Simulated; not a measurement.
# Tb2Cu2Sb4, PBE: a self-consistent calculation at fixed positions

Program: an electronic-structure code (development build), plane waves with its own PAW datasets. The cell matches entry 1526718 of the Crystallography Open Database, at 0.970 times its volume per atom.

## Input

Lengths are in Å, energies in eV and positions fractional. Keys for the starting density, mixing and convergence are left out.

```yaml
crystal:
  lattice:
    - [4.209735, 0.0, 0.0]
    - [0.0, 4.209735, 0.0]
    - [0.0, 0.0, 9.779751]
  atoms:
    - { symbol: Tb, position: [0.25, 0.25, 0.7448] }
    - { symbol: Tb, position: [0.75, 0.75, 0.2552] }
    - { symbol: Cu, position: [0.75, 0.25, 0.0] }
    - { symbol: Cu, position: [0.25, 0.75, 0.0] }
    - { symbol: Sb, position: [0.75, 0.25, 0.5] }
    - { symbol: Sb, position: [0.25, 0.75, 0.5] }
    - { symbol: Sb, position: [0.25, 0.25, 0.1645] }
    - { symbol: Sb, position: [0.75, 0.75, 0.8355] }
kpoints:
  mp_grid: { grid: [4, 4, 2], shift: [0.5, 0.5, 0.5] }
magnetization:
  spin_polarized: false
scf:
  occupations: { method: fermi_dirac }
  lower_state_search: "off"
hamiltonian:
  pseudopotentials: { kind: paw }
  xc: pbe
basis:
  ecutwfc: 420
```

## Result

- Free energy: -59070.6167 eV per cell, -7383.8271 eV per atom (its zero depends on the PAW datasets)
- Energy extrapolated to zero smearing: -59069.8183 eV per cell
- Valence electrons: 136
- k-points at the start of the run: 3
- Spin: not polarised

Electrons near each atom are the smooth valence density's integral over a sphere (radii in Å: Tb 1.40, Cu 1.40, Sb 1.40). The spheres may overlap, only waves up to 11 Å⁻¹ are summed, and the values aren't ionic charges.

| Atom | Electrons |
|---|---|
| Tb 1 | 16.94 |
| Tb 2 | 16.94 |
| Cu 3 | 18.59 |
| Cu 4 | 18.59 |
| Sb 5 | 13.22 |
| Sb 6 | 13.22 |
| Sb 7 | 13.36 |
| Sb 8 | 13.36 |

Long-wave Fourier components of the smooth valence density, as its integral over the cell times exp(-iG·r), in electrons:

| h k l | d, Å | Re | Im |
|---|---|---|---|
| 0 0 1 | 9.780 | 22.0 | 0.00 |
| 0 0 2 | 4.890 | 15.9 | 0.00 |
| 0 1 1 | 3.867 | 9.13 | 0.00 |
| 0 1 -1 | 3.867 | -9.13 | 0.00 |
| 1 0 1 | 3.867 | 9.13 | 0.00 |
| 1 0 -1 | 3.867 | -9.13 | 0.00 |
| 0 0 3 | 3.260 | -5.20 | 0.00 |
| 0 1 2 | 3.190 | -18.0 | 0.00 |
| 0 1 -2 | 3.190 | 18.0 | 0.00 |
| 1 0 2 | 3.190 | -18.0 | 0.00 |
| 1 0 -2 | 3.190 | 18.0 | 0.00 |
| 1 1 0 | 2.977 | 6.01 | 0.00 |
| 1 -1 0 | 2.977 | -6.01 | 0.00 |
| 1 1 1 | 2.848 | 3.48 | 0.00 |

This state isn't known to be the ground state.
